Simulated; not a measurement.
# SnAs2Fe2, r2SCAN: a self-consistent calculation at fixed positions

Program: an electronic-structure code (development build), plane waves with its own PAW datasets. The cell is a slab in vacuum. It was generated, and needn't be a real material.

## Input

Lengths are in Å, energies in eV and positions fractional. Keys for the starting density, mixing and convergence are left out.

```yaml
crystal:
  lattice:
    - [3.737013, 0.0, 0.0]
    - [2.140666, -6.631195, 0.0]
    - [0.0, 0.0, 11.808977]
  atoms:
    - { symbol: Sn, position: [0.940781, 0.083893, 0.152848] }
    - { symbol: As, position: [0.258521, 0.441715, 0.266959] }
    - { symbol: As, position: [0.605782, 0.744422, 0.05255] }
    - { symbol: Fe, position: [0.688739, 0.61574, 0.234272] }
    - { symbol: Fe, position: [0.237049, 0.533388, 0.077855] }
kpoints:
  mp_grid: { grid: [5, 3, 1], shift: [0.5, 0.5, 0.0] }
magnetization:
  spin_polarized: false
scf:
  occupations: { method: fermi_dirac }
  lower_state_search: "off"
hamiltonian:
  pseudopotentials: { kind: paw }
  xc: r2scan
basis:
  ecutwfc: 500
```

## Result

- Free energy: -24733.8861 eV per cell, -4946.7772 eV per atom (its zero depends on the PAW datasets)
- Energy extrapolated to zero smearing: -24733.7575 eV per cell
- Valence electrons: 76
- k-points at the start of the run: 8
- Spin: not polarised

Electrons near each atom are the smooth valence density's integral over a sphere (radii in Å: Sn 1.40, As 1.40, Fe 1.40). The spheres may overlap, only waves up to 11 Å⁻¹ are summed, and the values aren't ionic charges.

| Atom | Electrons |
|---|---|
| Sn 1 | 11.93 |
| As 2 | 14.37 |
| As 3 | 14.20 |
| Fe 4 | 15.91 |
| Fe 5 | 15.66 |

Long-wave Fourier components of the smooth valence density, as its integral over the cell times exp(-iG·r), in electrons:

| h k l | d, Å | Re | Im |
|---|---|---|---|
| 0 0 1 | 11.809 | 35.2 | -52.9 |
| 0 1 0 | 6.631 | -28.2 | 15.5 |
| 0 0 2 | 5.904 | -12.7 | -31.3 |
| 0 1 1 | 5.782 | -1.15 | 35.0 |
| 0 1 -1 | 5.782 | -12.6 | -8.26 |
| 0 1 2 | 4.410 | 18.0 | 11.0 |
| 0 1 -2 | 4.410 | 2.67 | 6.13 |
| 0 0 3 | 3.936 | -2.15 | -1.74 |
| 1 1 0 | 3.633 | -3.44 | 0.78 |
| 1 0 0 | 3.556 | -4.37 | -1.73 |
| 1 1 1 | 3.473 | 0.95 | 0.74 |
| 1 1 -1 | 3.473 | -0.26 | -2.24 |
| 1 0 1 | 3.405 | -3.30 | 0.38 |
| 1 0 -1 | 3.405 | -2.42 | -0.79 |

This state isn't known to be the ground state.
